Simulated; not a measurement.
# CdGa2Te4As2Ru2Sc, PBE: a self-consistent calculation at fixed positions

Program: an electronic-structure code (development build), plane waves with its own PAW datasets. The cell is a stack of two films. It was generated, and needn't be a real material.

## Input

Lengths are in Å, energies in eV and positions fractional. Keys for the starting density, mixing and convergence are left out.

```yaml
crystal:
  lattice:
    - [6.071523, 0.027427, 0.052019]
    - [0.02803, 6.159927, -0.024015]
    - [0.085208, -0.038491, 9.715019]
  atoms:
    - { symbol: Cd, position: [0.205497, 0.202998, 0.543573] }
    - { symbol: Ga, position: [0.733136, 0.194102, 0.203732] }
    - { symbol: Ga, position: [0.730701, 0.722186, 0.511229] }
    - { symbol: Te, position: [0.444206, 0.444237, 0.365247] }
    - { symbol: Te, position: [0.471575, 0.933564, 0.07687] }
    - { symbol: Te, position: [0.963373, 0.929204, 0.36334] }
    - { symbol: Te, position: [0.968301, 0.415013, 0.089872] }
    - { symbol: As, position: [0.92218, 0.733149, 0.761066] }
    - { symbol: As, position: [0.252389, 0.724399, 0.898586] }
    - { symbol: Ru, position: [0.641321, 0.013754, 0.808448] }
    - { symbol: Ru, position: [0.58484, 0.499819, 0.814804] }
    - { symbol: Sc, position: [0.129186, 0.210634, 0.804425] }
kpoints:
  mp_grid: { grid: [3, 3, 2], shift: [0.5, 0.5, 0.0] }
magnetization:
  spin_polarized: false
scf:
  occupations: { method: fermi_dirac }
  lower_state_search: "off"
hamiltonian:
  pseudopotentials: { kind: paw }
  xc: pbe
basis:
  ecutwfc: 420
```

## Result

- Free energy: -67340.3345 eV per cell, -5611.6945 eV per atom (its zero depends on the PAW datasets)
- Energy extrapolated to zero smearing: -67340.1246 eV per cell
- Valence electrons: 183
- k-points at the start of the run: 10
- Spin: not polarised

Electrons near each atom are the smooth valence density's integral over a sphere (radii in Å: Cd 1.40, Ga 1.40, Te 1.40, As 1.40, Ru 1.40, Sc 1.40). The spheres may overlap, only waves up to 11 Å⁻¹ are summed, and the values aren't ionic charges.

| Atom | Electrons |
|---|---|
| Cd 1 | 18.81 |
| Ga 2 | 12.28 |
| Ga 3 | 11.90 |
| Te 4 | 14.07 |
| Te 5 | 14.12 |
| Te 6 | 14.21 |
| Te 7 | 14.19 |
| As 8 | 14.13 |
| As 9 | 14.07 |
| Ru 10 | 14.78 |
| Ru 11 | 14.73 |
| Sc 12 | 9.33 |

Long-wave Fourier components of the smooth valence density, as its integral over the cell times exp(-iG·r), in electrons:

| h k l | d, Å | Re | Im |
|---|---|---|---|
| 0 0 1 | 9.714 | 6.44 | 17.0 |
| 0 1 0 | 6.160 | 6.00 | -0.56 |
| 1 0 0 | 6.071 | -0.25 | 8.85 |
| 0 1 -1 | 5.221 | 16.0 | 10.1 |
| 1 0 1 | 5.189 | -3.97 | 3.02 |
| 0 1 1 | 5.183 | -19.6 | 5.96 |
| 1 0 -1 | 5.108 | -14.4 | 4.25 |
| 0 0 2 | 4.857 | -8.67 | 24.0 |
| 1 1 0 | 4.344 | -9.75 | 2.34 |
| 1 -1 0 | 4.304 | 19.0 | 3.42 |
| 1 1 1 | 3.975 | 9.30 | -26.2 |
| 1 -1 1 | 3.961 | -60.1 | 25.4 |
| 1 1 -1 | 3.955 | 4.17 | 9.45 |
| 1 -1 -1 | 3.909 | -74.8 | -2.35 |

This state isn't known to be the ground state.
